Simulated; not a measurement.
# LuCu5, a composed functional +U: a self-consistent calculation at fixed positions

Program: an electronic-structure code (development build), plane waves with its own PAW datasets. The cell matches entry 1524585 of the Crystallography Open Database, at 1.010 times its volume per atom.

## Input

Lengths are in Å, energies in eV and positions fractional. Keys for the starting density, mixing and convergence are left out.

```yaml
crystal:
  lattice:
    - [0.0, 3.496489, 3.496489]
    - [3.496489, 0.0, 3.496489]
    - [3.496489, 3.496489, 0.0]
  atoms:
    - { symbol: Lu, position: [0.0, 0.0, 0.0] }
    - { symbol: Cu, position: [0.625, 0.625, 0.625] }
    - { symbol: Cu, position: [0.125, 0.625, 0.625] }
    - { symbol: Cu, position: [0.625, 0.625, 0.125] }
    - { symbol: Cu, position: [0.625, 0.125, 0.625] }
    - { symbol: Cu, position: [0.25, 0.25, 0.25] }
kpoints:
  mp_grid: { grid: [5, 5, 5], shift: [0.0, 0.0, 0.0] }
magnetization:
  spin_polarized: false
scf:
  occupations: { method: methfessel_paxton, width: 0.0114 }
  lower_state_search: "off"
hamiltonian:
  pseudopotentials: { kind: paw }
  xc: { exchange: r2scan, correlation: pbe }
  hubbard:
    projectors: all-electron-ortho-atomic
    sites: [{ species: Cu, l: d, u_eff: 3.54 }]
basis:
  ecutwfc: 500
```

## Result

- Free energy: -47893.5004 eV per cell, -7982.2501 eV per atom (its zero depends on the PAW datasets)
- Energy extrapolated to zero smearing: -47893.5003 eV per cell
- Valence electrons: 120
- k-points at the start of the run: 10
- Spin: not polarised

Electrons near each atom are the smooth valence density's integral over a sphere (radii in Å: Lu 1.40, Cu 1.40). The spheres may overlap, only waves up to 11 Å⁻¹ are summed, and the values aren't ionic charges.

| Atom | Electrons |
|---|---|
| Lu 1 | 22.68 |
| Cu 2 | 18.83 |
| Cu 3 | 18.83 |
| Cu 4 | 18.83 |
| Cu 5 | 18.83 |
| Cu 6 | 18.22 |

Eigenvalues of the Hubbard occupation matrices (for one spin):

- Cu 2 3d: 0.98 0.98 0.98 0.98 0.98
- Cu 3 3d: 0.98 0.98 0.98 0.98 0.98
- Cu 4 3d: 0.98 0.98 0.98 0.98 0.98
- Cu 5 3d: 0.98 0.98 0.98 0.98 0.98
- Cu 6 3d: 0.98 0.98 0.98 0.98 0.98

Long-wave Fourier components of the smooth valence density, as its integral over the cell times exp(-iG·r), in electrons:

| h k l | d, Å | Re | Im |
|---|---|---|---|
| 0 0 1 | 4.037 | -3.24 | 6.74 |
| 0 1 0 | 4.037 | -3.24 | 6.74 |
| 1 0 0 | 4.037 | -3.24 | 6.74 |
| 1 1 1 | 4.037 | -3.24 | -6.74 |
| 0 1 1 | 3.497 | 3.00 | 0.00 |
| 1 0 1 | 3.497 | 3.00 | 0.00 |
| 1 1 0 | 3.497 | 3.00 | 0.00 |
| 0 1 -1 | 2.472 | 28.3 | 0.00 |
| 1 0 -1 | 2.472 | 28.3 | 0.00 |
| 1 1 2 | 2.472 | 28.3 | 0.00 |
| 1 2 1 | 2.472 | 28.3 | 0.00 |
| 1 -1 0 | 2.472 | 28.3 | 0.00 |
| 2 1 1 | 2.472 | 28.3 | 0.00 |
| 0 1 2 | 2.108 | 30.0 | 28.6 |

This state isn't known to be the ground state.
